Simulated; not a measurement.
# Ir4Sr2, r2SCAN: a self-consistent calculation at fixed positions

Program: an electronic-structure code (development build), plane waves with its own PAW datasets. The cell is strained, with displaced atoms. It was generated, and needn't be a real material.

## Input

Lengths are in Å, energies in eV and positions fractional. Keys for the starting density, mixing and convergence are left out.

```yaml
crystal:
  lattice:
    - [0.017753, 3.804524, 3.862013]
    - [3.794325, 0.052371, 3.827395]
    - [3.8258, 3.801382, 0.020895]
  atoms:
    - { symbol: Ir, position: [0.656838, 0.608687, 0.61586] }
    - { symbol: Ir, position: [0.127782, 0.611246, 0.63252] }
    - { symbol: Ir, position: [0.662336, 0.589331, 0.120989] }
    - { symbol: Ir, position: [0.597662, 0.149489, 0.646666] }
    - { symbol: Sr, position: [0.995703, 0.969417, 0.035298] }
    - { symbol: Sr, position: [0.264, 0.247964, 0.252759] }
kpoints:
  mp_grid: { grid: [4, 4, 4], shift: [0.0, 0.5, 0.5] }
magnetization:
  spin_polarized: false
scf:
  occupations: { method: cold, width: 0.1555 }
  lower_state_search: "off"
hamiltonian:
  pseudopotentials: { kind: paw }
  xc: r2scan
basis:
  ecutwfc: 500
```

## Result

- Free energy: -54906.7012 eV per cell, -9151.1169 eV per atom (its zero depends on the PAW datasets)
- Energy extrapolated to zero smearing: -54906.6969 eV per cell
- Valence electrons: 88
- k-points at the start of the run: 32
- Spin: not polarised

Electrons near each atom are the smooth valence density's integral over a sphere (radii in Å: Ir 1.40, Sr 1.40). The spheres may overlap, only waves up to 11 Å⁻¹ are summed, and the values aren't ionic charges.

| Atom | Electrons |
|---|---|
| Ir 1 | 16.15 |
| Ir 2 | 16.18 |
| Ir 3 | 16.15 |
| Ir 4 | 16.18 |
| Sr 5 | 8.27 |
| Sr 6 | 8.27 |

Long-wave Fourier components of the smooth valence density, as its integral over the cell times exp(-iG·r), in electrons:

| h k l | d, Å | Re | Im |
|---|---|---|---|
| 1 1 1 | 4.428 | -11.6 | -11.5 |
| 1 0 0 | 4.399 | -9.64 | 13.8 |
| 0 0 1 | 4.395 | -10.7 | 11.7 |
| 0 1 0 | 4.346 | -16.9 | 7.70 |
| 1 1 0 | 3.834 | -2.50 | 1.76 |
| 0 1 1 | 3.801 | 2.87 | -0.87 |
| 1 0 1 | 3.776 | 1.92 | -0.68 |
| 2 1 1 | 2.710 | 7.86 | 0.01 |
| 1 0 -1 | 2.704 | 7.33 | 3.18 |
| 1 1 2 | 2.696 | 7.40 | -4.30 |
| 1 2 1 | 2.694 | 7.80 | 5.38 |
| 0 1 -1 | 2.671 | 7.47 | 1.75 |
| 1 -1 0 | 2.662 | 6.86 | -9.46 |
| 2 2 1 | 2.317 | 12.0 | -13.5 |

This state isn't known to be the ground state.
